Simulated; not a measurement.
# Te6Ga6, PBE: a self-consistent calculation at fixed positions

Program: an electronic-structure code (development build), plane waves with its own PAW datasets. The cell is strained, with displaced atoms. It was generated, and needn't be a real material.

## Input

Lengths are in Å, energies in eV and positions fractional. Keys for the starting density, mixing and convergence are left out.

```yaml
crystal:
  lattice:
    - [0.008145, 4.140622, 0.013899]
    - [8.813371, -2.052926, 0.034085]
    - [-2.690303, -0.039736, -10.320981]
  atoms:
    - { symbol: Te, position: [0.452287, 0.919976, 0.172763] }
    - { symbol: Te, position: [0.536224, 0.081309, 0.827673] }
    - { symbol: Te, position: [0.137922, 0.311085, 0.551385] }
    - { symbol: Te, position: [0.837383, 0.685209, 0.45008] }
    - { symbol: Ga, position: [0.765055, 0.516512, 0.193828] }
    - { symbol: Ga, position: [0.241671, 0.481327, 0.794648] }
    - { symbol: Ga, position: [0.436413, 0.87133, 0.414286] }
    - { symbol: Ga, position: [0.565986, 0.129377, 0.586723] }
    - { symbol: Te, position: [0.144628, 0.314313, 0.172328] }
    - { symbol: Te, position: [0.844944, 0.684399, 0.82054] }
    - { symbol: Ga, position: [0.865815, 0.729201, 0.085848] }
    - { symbol: Ga, position: [0.139153, 0.279323, 0.921913] }
kpoints:
  mp_grid: { grid: [5, 2, 2], shift: [0.0, 0.5, 0.0] }
magnetization:
  spin_polarized: false
scf:
  occupations: { method: fermi_dirac }
  lower_state_search: "off"
hamiltonian:
  pseudopotentials: { kind: paw }
  xc: pbe
basis:
  ecutwfc: 420
```

## Result

- Free energy: -64582.1104 eV per cell, -5381.8425 eV per atom (its zero depends on the PAW datasets)
- Energy extrapolated to zero smearing: -64582.1099 eV per cell
- Valence electrons: 174
- k-points at the start of the run: 10
- Spin: not polarised

Electrons near each atom are the smooth valence density's integral over a sphere (radii in Å: Te 1.40, Ga 1.40). The spheres may overlap, only waves up to 11 Å⁻¹ are summed, and the values aren't ionic charges.

| Atom | Electrons |
|---|---|
| Te 1 | 14.14 |
| Te 2 | 14.12 |
| Te 3 | 14.15 |
| Te 4 | 14.10 |
| Ga 5 | 11.98 |
| Ga 6 | 11.99 |
| Ga 7 | 11.94 |
| Ga 8 | 11.97 |
| Te 9 | 14.14 |
| Te 10 | 14.11 |
| Ga 11 | 12.00 |
| Ga 12 | 12.01 |

Long-wave Fourier components of the smooth valence density, as the integral over the cell of the density times exp(-iG·r), in electrons:

| h k l | d, Å | Re | Im |
|---|---|---|---|
| 0 0 1 | 10.308 | 7.07 | 0.27 |
| 0 1 0 | 8.522 | -8.59 | -0.38 |
| 0 1 -1 | 7.595 | -28.1 | -0.01 |
| 0 1 1 | 5.870 | 11.8 | -1.30 |
| 0 0 2 | 5.154 | -5.23 | -2.72 |
| 0 1 -2 | 5.017 | 25.3 | -2.28 |
| 0 2 -1 | 4.352 | -27.2 | 1.19 |
| 0 2 0 | 4.261 | -21.0 | 0.72 |
| 1 0 0 | 4.026 | 0.84 | 0.59 |
| 1 -1 0 | 4.022 | -3.57 | 0.46 |
| 0 1 2 | 3.981 | -6.24 | -0.34 |
| 1 0 -1 | 3.838 | 4.40 | -0.44 |
| 1 -1 1 | 3.817 | 4.69 | -0.48 |
| 0 2 -2 | 3.797 | -48.6 | 0.37 |

This state isn't known to be the ground state.
